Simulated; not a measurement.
# F12Fe2Sn2, r2SCAN: a self-consistent calculation at fixed positions

Program: an electronic-structure code (development build), plane waves with its own PAW datasets. The cell is strained, with displaced atoms. It was generated, and needn't be a real material.

## Input

Lengths are in Å, energies in eV and positions fractional. Keys for the starting density, mixing and convergence are left out.

```yaml
crystal:
  lattice:
    - [7.662074, 4.432361, 0.074492]
    - [-2.505027, 1.469098, 4.526645]
    - [2.562246, -4.446599, 0.044919]
  atoms:
    - { symbol: F, position: [0.225828, 0.287583, 0.229218] }
    - { symbol: F, position: [0.708615, 0.257679, 0.732712] }
    - { symbol: F, position: [0.022028, 0.247405, 0.830528] }
    - { symbol: F, position: [0.525278, 0.284222, 0.330632] }
    - { symbol: F, position: [0.416933, 0.23584, 0.830288] }
    - { symbol: F, position: [0.910679, 0.232369, 0.337633] }
    - { symbol: F, position: [0.292304, 0.757814, 0.245781] }
    - { symbol: F, position: [0.785304, 0.733824, 0.765619] }
    - { symbol: F, position: [0.478364, 0.749599, 0.647897] }
    - { symbol: F, position: [0.97155, 0.745655, 0.192738] }
    - { symbol: F, position: [0.06727, 0.779462, 0.666728] }
    - { symbol: F, position: [0.585547, 0.745051, 0.183092] }
    - { symbol: Fe, position: [0.245028, 0.501252, 0.718495], spin: 4.0 }
    - { symbol: Fe, position: [0.716176, 0.482331, 0.249434], spin: 4.0 }
    - { symbol: Sn, position: [0.997725, 0.035942, 0.971293] }
    - { symbol: Sn, position: [0.49615, 0.005908, 0.508445] }
kpoints:
  mp_grid: { grid: [2, 4, 4], shift: [0.5, 0.0, 0.5] }
magnetization:
  spin_polarized: true
scf:
  occupations: { method: fermi_dirac }
hamiltonian:
  pseudopotentials: { kind: paw }
  xc: r2scan
basis:
  ecutwfc: 500
```

## Result

- Free energy: -30764.4375 eV per cell, -1922.7773 eV per atom (its zero depends on the PAW datasets)
- Energy extrapolated to zero smearing: -30764.4111 eV per cell
- Valence electrons: 144
- k-points at the start of the run: 16
- Spin: collinear
- Total spin moment of the cell: about 8.0 μB

Electrons near each atom are the smooth valence density's integral over a sphere (radii in Å: F 0.96, Fe 1.40, Sn 1.40). The spheres may overlap, only waves up to 11 Å⁻¹ are summed, and the values aren't ionic charges. The spin moments are the program's own, from other spheres that don't overlap.

| Atom | Electrons | Spin moment, μB |
|---|---|---|
| F 1 | 6.71 | 0.04 |
| F 2 | 6.74 | 0.02 |
| F 3 | 7.07 | 0.01 |
| F 4 | 6.78 | 0.06 |
| F 5 | 6.81 | 0.01 |
| F 6 | 6.73 | 0.01 |
| F 7 | 6.74 | 0.02 |
| F 8 | 6.74 | 0.02 |
| F 9 | 6.85 | 0.02 |
| F 10 | 6.67 | 0.02 |
| F 11 | 6.84 | 0.01 |
| F 12 | 6.77 | 0.03 |
| Fe 13 | 14.48 | 3.54 |
| Fe 14 | 14.81 | 3.42 |
| Sn 15 | 14.21 | 0.00 |
| Sn 16 | 13.45 | 0.00 |

Long-wave Fourier components of the smooth valence density, as its integral over the cell times exp(-iG·r), in electrons:

| h k l | d, Å | Re | Im |
|---|---|---|---|
| 1 0 0 | 8.463 | -3.41 | 0.92 |
| 1 -1 0 | 4.620 | 3.53 | 0.70 |
| 0 1 0 | 4.561 | -7.21 | -3.63 |
| 0 0 1 | 4.506 | -4.17 | 1.03 |
| 0 1 -1 | 4.439 | 1.16 | -8.31 |
| 1 0 -1 | 4.234 | 6.49 | -4.13 |
| 2 0 0 | 4.231 | 9.68 | -3.39 |
| 1 -1 1 | 4.191 | 7.30 | -0.74 |
| 1 0 1 | 3.762 | 34.3 | 6.41 |
| 1 1 -1 | 3.715 | 31.1 | 0.05 |
| 2 -1 0 | 3.688 | 41.0 | 7.40 |
| 1 1 0 | 3.598 | 4.85 | -1.06 |
| 2 0 -1 | 3.329 | 2.25 | -2.06 |
| 2 -1 1 | 3.314 | 1.29 | 9.13 |

This state isn't known to be the ground state.
